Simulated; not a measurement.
# KAg2PS4, r2SCAN with spin-orbit coupling: a self-consistent calculation at fixed positions

Program: an electronic-structure code (development build), plane waves with its own PAW datasets. The cell is strained, with displaced atoms. It was generated, and needn't be a real material.

## Input

Lengths are in Å, energies in eV and positions fractional. Keys for the starting density, mixing and convergence are left out.

```yaml
crystal:
  lattice:
    - [-3.505318, 3.495863, 4.158882]
    - [3.429672, -3.497157, 4.098384]
    - [3.311158, 3.302997, -4.159935]
  atoms:
    - { symbol: K, position: [0.535816, 0.50201, 0.031125] }
    - { symbol: Ag, position: [0.773178, 0.235502, 0.494997] }
    - { symbol: Ag, position: [0.227334, 0.714736, 0.461585] }
    - { symbol: P, position: [0.011551, 0.003688, 0.025961] }
    - { symbol: S, position: [0.325907, 0.335105, 0.366299] }
    - { symbol: S, position: [0.680036, 0.030627, 0.9954] }
    - { symbol: S, position: [0.967047, 0.961784, 0.643846] }
    - { symbol: S, position: [0.036252, 0.675989, 0.009216] }
kpoints:
  mp_grid: { grid: [4, 4, 4], shift: [0.5, 0.5, 0.0] }
magnetization:
  noncollinear: true
  spin_orbit: true
scf:
  occupations: { method: fermi_dirac }
hamiltonian:
  pseudopotentials: { kind: paw_fr }
  xc: r2scan
basis:
  ecutwfc: 500
```

## Result

- Free energy: -21119.9086 eV per cell, -2639.9886 eV per atom (its zero depends on the PAW datasets)
- Energy extrapolated to zero smearing: -21119.9086 eV per cell
- Valence electrons: 76
- k-points at the start of the run: 32
- Spin: spinor wavefunctions, with every site's spin moment under 0.01 μB

Electrons near each atom are the smooth valence density's integral over a sphere (radii in Å: K 1.40, Ag 1.40, P 1.39, S 1.32). The spheres may overlap, only waves up to 11 Å⁻¹ are summed, and the values aren't ionic charges.

| Atom | Electrons |
|---|---|
| K 1 | 7.83 |
| Ag 2 | 17.95 |
| Ag 3 | 18.02 |
| P 4 | 5.30 |
| S 5 | 5.51 |
| S 6 | 5.41 |
| S 7 | 5.38 |
| S 8 | 5.47 |

Long-wave Fourier components of the smooth valence density, as the integral over the cell of the density times exp(-iG·r), in electrons:

| h k l | d, Å | Re | Im |
|---|---|---|---|
| 1 0 -1 | 5.265 | 0.10 | 1.14 |
| 0 1 -1 | 5.247 | -0.14 | -1.19 |
| 1 0 0 | 5.242 | 6.10 | 1.33 |
| 0 1 0 | 5.171 | -1.24 | 0.04 |
| 1 -1 0 | 4.924 | -18.3 | 3.71 |
| 0 0 1 | 4.649 | -18.5 | -6.02 |
| 1 1 -1 | 4.128 | -24.8 | -0.70 |
| 1 -1 1 | 3.395 | 26.1 | -2.93 |
| 1 -1 -1 | 3.366 | 25.8 | -7.94 |
| 2 0 -1 | 3.183 | 31.9 | -13.8 |
| 0 2 -1 | 3.144 | 32.1 | -3.33 |
| 1 1 -2 | 3.108 | 31.7 | 6.82 |
| 1 1 0 | 3.067 | 31.1 | 11.3 |
| 2 -1 0 | 2.913 | -10.2 | -2.89 |

This state isn't known to be the ground state.
